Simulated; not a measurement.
# CoN6P6H3, r2SCAN: a self-consistent calculation at fixed positions

Program: an electronic-structure code (development build), plane waves with its own PAW datasets. The cell is a known structure type with other elements put in, at an estimated volume. It was generated, and needn't be a real material.

## Input

Lengths are in Å, energies in eV and positions fractional. Keys for the starting density, mixing and convergence are left out.

```yaml
crystal:
  lattice:
    - [7.418794, 0.0, 0.0]
    - [-3.709397, 6.424865, 0.0]
    - [0.0, 0.0, 6.616855]
  atoms:
    - { symbol: Co, position: [0.0, 0.0, 0.0] }
    - { symbol: "N", position: [0.37647, 0.0, 0.32137] }
    - { symbol: "N", position: [0.0, 0.37647, 0.32137] }
    - { symbol: "N", position: [0.62353, 0.62353, 0.32137] }
    - { symbol: "N", position: [0.0, 0.62353, 0.67863] }
    - { symbol: "N", position: [0.62353, 0.0, 0.67863] }
    - { symbol: "N", position: [0.37647, 0.37647, 0.67863] }
    - { symbol: P, position: [0.23758, 0.0, 0.19419] }
    - { symbol: P, position: [0.0, 0.23758, 0.19419] }
    - { symbol: P, position: [0.76242, 0.76242, 0.19419] }
    - { symbol: P, position: [0.0, 0.76242, 0.80581] }
    - { symbol: P, position: [0.76242, 0.0, 0.80581] }
    - { symbol: P, position: [0.23758, 0.23758, 0.80581] }
    - { symbol: H, position: [0.5, 0.0, 0.5] }
    - { symbol: H, position: [0.0, 0.5, 0.5] }
    - { symbol: H, position: [0.5, 0.5, 0.5] }
kpoints:
  mp_grid: { grid: [3, 3, 3], shift: [0.0, 0.0, 0.0] }
magnetization:
  spin_polarized: false
scf:
  occupations: { method: fermi_dirac }
  lower_state_search: "off"
hamiltonian:
  pseudopotentials: { kind: paw }
  xc: r2scan
basis:
  ecutwfc: 500
```

## Result

- Free energy: -12021.5644 eV per cell, -751.3478 eV per atom (its zero depends on the PAW datasets)
- Energy extrapolated to zero smearing: -12021.3700 eV per cell
- Valence electrons: 80
- k-points at the start of the run: 7
- Spin: not polarised

Electrons near each atom are the smooth valence density's integral over a sphere (radii in Å: Co 1.39, N 1.02, P 1.39, H 0.66). The spheres may overlap, only waves up to 11 Å⁻¹ are summed, and the values aren't ionic charges.

| Atom | Electrons |
|---|---|
| Co 1 | 17.82 |
| N 2 | 5.28 |
| N 3 | 5.28 |
| N 4 | 5.28 |
| N 5 | 5.28 |
| N 6 | 5.28 |
| N 7 | 5.28 |
| P 8 | 6.28 |
| P 9 | 6.28 |
| P 10 | 6.28 |
| P 11 | 6.28 |
| P 12 | 6.28 |
| P 13 | 6.28 |
| H 14 | 0.48 |
| H 15 | 0.48 |
| H 16 | 0.48 |

Long-wave Fourier components of the smooth valence density, as its integral over the cell times exp(-iG·r), in electrons:

| h k l | d, Å | Re | Im |
|---|---|---|---|
| 0 0 1 | 6.617 | 9.22 | 0.00 |
| 0 1 0 | 6.425 | 19.9 | 0.00 |
| 1 0 0 | 6.425 | 19.9 | 0.00 |
| 1 -1 0 | 6.425 | 19.9 | 0.00 |
| 0 1 1 | 4.609 | 19.7 | 0.00 |
| 0 1 -1 | 4.609 | 19.7 | 0.00 |
| 1 0 1 | 4.609 | 19.7 | 0.00 |
| 1 0 -1 | 4.609 | 19.7 | 0.00 |
| 1 -1 1 | 4.609 | 19.7 | 0.00 |
| 1 -1 -1 | 4.609 | 19.7 | 0.00 |
| 1 1 0 | 3.709 | -1.76 | 0.00 |
| 1 -2 0 | 3.709 | -1.76 | 0.00 |
| 2 -1 0 | 3.709 | -1.76 | 0.00 |
| 0 0 2 | 3.308 | -8.30 | 0.00 |

This state isn't known to be the ground state.
